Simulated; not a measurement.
# Sr2Au2Bi2, a composed functional: a self-consistent calculation at fixed positions

Program: an electronic-structure code (development build), plane waves with its own PAW datasets. The cell matches entry 1510602 of the Crystallography Open Database, at 1.040 times its volume per atom.

## Input

Lengths are in Å, energies in eV and positions fractional. Keys for the starting density, mixing and convergence are left out.

```yaml
crystal:
  lattice:
    - [2.429466, 4.207957, 0.0]
    - [-2.429466, 4.207957, 0.0]
    - [0.0, 0.0, 8.792692]
  atoms:
    - { symbol: Sr, position: [0.3333, 0.3334, 0.25] }
    - { symbol: Sr, position: [0.6666, 0.6667, 0.75] }
    - { symbol: Au, position: [0.0, 0.0, 0.0] }
    - { symbol: Au, position: [0.0, 0.0, 0.5] }
    - { symbol: Bi, position: [0.3333, 0.3334, 0.75] }
    - { symbol: Bi, position: [0.6666, 0.6667, 0.25] }
kpoints:
  mp_grid: { grid: [4, 4, 2], shift: [0.0, 0.0, 0.5] }
magnetization:
  spin_polarized: false
scf:
  occupations: { method: fermi_dirac }
  lower_state_search: "off"
hamiltonian:
  pseudopotentials: { kind: paw }
  xc: { exchange: b88, correlation: lda }
basis:
  ecutwfc: 420
```

## Result

- Free energy: -58845.9148 eV per cell, -9807.6525 eV per atom (its zero depends on the PAW datasets)
- Energy extrapolated to zero smearing: -58845.8518 eV per cell
- Valence electrons: 88
- k-points at the start of the run: 7
- Spin: not polarised

Electrons near each atom are the smooth valence density's integral over a sphere (radii in Å: Sr 1.40, Au 1.40, Bi 1.40). The spheres may overlap, only waves up to 11 Å⁻¹ are summed, and the values aren't ionic charges.

| Atom | Electrons |
|---|---|
| Sr 1 | 8.27 |
| Sr 2 | 8.27 |
| Au 3 | 17.72 |
| Au 4 | 17.72 |
| Bi 5 | 13.08 |
| Bi 6 | 13.08 |

Long-wave Fourier components of the smooth valence density, as its integral over the cell times exp(-iG·r), in electrons:

| h k l | d, Å | Re | Im |
|---|---|---|---|
| 0 0 2 | 4.396 | -5.04 | 0.00 |
| 0 1 0 | 4.208 | 12.6 | 0.01 |
| 1 0 0 | 4.208 | 12.6 | -0.01 |
| 1 1 0 | 4.208 | 12.7 | 0.00 |
| 0 1 1 | 3.796 | 6.93 | 0.00 |
| 0 1 -1 | 3.796 | -6.93 | 0.00 |
| 1 0 1 | 3.796 | 6.93 | 0.00 |
| 1 0 -1 | 3.796 | -6.93 | 0.00 |
| 1 1 1 | 3.796 | -6.94 | 0.00 |
| 1 1 -1 | 3.796 | 6.94 | 0.00 |
| 0 1 2 | 3.040 | 36.6 | 0.00 |
| 0 1 -2 | 3.040 | 36.6 | 0.00 |
| 1 0 2 | 3.040 | 36.6 | 0.00 |
| 1 0 -2 | 3.040 | 36.6 | 0.00 |

This state isn't known to be the ground state.
